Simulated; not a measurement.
# H2Rh2S2KNi2, r2SCAN: a self-consistent calculation at fixed positions

Program: an electronic-structure code (development build), plane waves with its own PAW datasets. The cell is a stack of two films. It was generated, and needn't be a real material.

## Input

Lengths are in Å, energies in eV and positions fractional. Keys for the starting density, mixing and convergence are left out.

```yaml
crystal:
  lattice:
    - [3.355903, 0.012621, -0.01503]
    - [-0.0135, -3.556383, 0.044484]
    - [-0.049794, -0.137777, 11.00785]
  atoms:
    - { symbol: H, position: [0.229401, 0.03944, 0.0473] }
    - { symbol: Rh, position: [0.749503, 0.02327, 0.195373], spin: 1.0 }
    - { symbol: Rh, position: [0.672111, 0.499762, 0.055986], spin: 1.0 }
    - { symbol: H, position: [0.354046, 0.464631, 0.207798] }
    - { symbol: S, position: [0.276828, 0.064579, 0.387904] }
    - { symbol: S, position: [0.735988, 0.591261, 0.704075] }
    - { symbol: K, position: [0.160105, 0.046435, 0.874863] }
    - { symbol: Ni, position: [0.219325, 0.560995, 0.516911], spin: 2.0 }
    - { symbol: Ni, position: [0.674712, 0.023924, 0.531927], spin: 2.0 }
kpoints:
  mp_grid: { grid: [5, 5, 2], shift: [0.5, 0.5, 0.5] }
magnetization:
  spin_polarized: true
scf:
  occupations: { method: fermi_dirac, width: 0.0318 }
hamiltonian:
  pseudopotentials: { kind: paw }
  xc: r2scan
basis:
  ecutwfc: 500
```

## Result

- Free energy: -27902.9270 eV per cell, -3100.3252 eV per atom (its zero depends on the PAW datasets)
- Energy extrapolated to zero smearing: -27902.9191 eV per cell
- Valence electrons: 93
- k-points at the start of the run: 25
- Spin: collinear
- Total spin moment of the cell: about 0.6 μB

Electrons near each atom are the smooth valence density's integral over a sphere (radii in Å: H 0.66, Rh 1.40, S 1.32, K 1.40, Ni 1.38). The spheres may overlap, only waves up to 11 Å⁻¹ are summed, and the values aren't ionic charges. The spin moments are the program's own, from other spheres that don't overlap.

| Atom | Electrons | Spin moment, μB |
|---|---|---|
| H 1 | 0.57 | 0.02 |
| Rh 2 | 16.21 | 1.07 |
| Rh 3 | 16.34 | 0.74 |
| H 4 | 0.53 | 0.05 |
| S 5 | 5.56 | -0.05 |
| S 6 | 5.25 | -0.29 |
| K 7 | 8.04 | 0.00 |
| Ni 8 | 17.78 | -0.72 |
| Ni 9 | 17.93 | -0.73 |

Long-wave Fourier components of the smooth valence density, as its integral over the cell times exp(-iG·r), in electrons:

| h k l | d, Å | Re | Im |
|---|---|---|---|
| 0 0 1 | 11.005 | -12.6 | -9.10 |
| 0 0 2 | 5.503 | 27.7 | -20.3 |
| 0 0 3 | 3.668 | -30.5 | 7.15 |
| 0 1 0 | 3.555 | 6.44 | 0.02 |
| 0 1 1 | 3.408 | -8.24 | -10.4 |
| 0 1 -1 | 3.359 | -1.69 | 0.73 |
| 1 0 0 | 3.356 | -7.50 | 14.7 |
| 1 0 -1 | 3.218 | -9.82 | 8.56 |
| 1 0 1 | 3.202 | 12.0 | 15.3 |
| 0 1 2 | 3.021 | -10.7 | 8.93 |
| 0 1 -2 | 2.953 | -15.1 | -2.83 |
| 1 0 -2 | 2.876 | -27.7 | -12.9 |
| 1 0 2 | 2.854 | 15.0 | 2.11 |
| 0 0 4 | 2.751 | 19.2 | -12.1 |

This state isn't known to be the ground state.
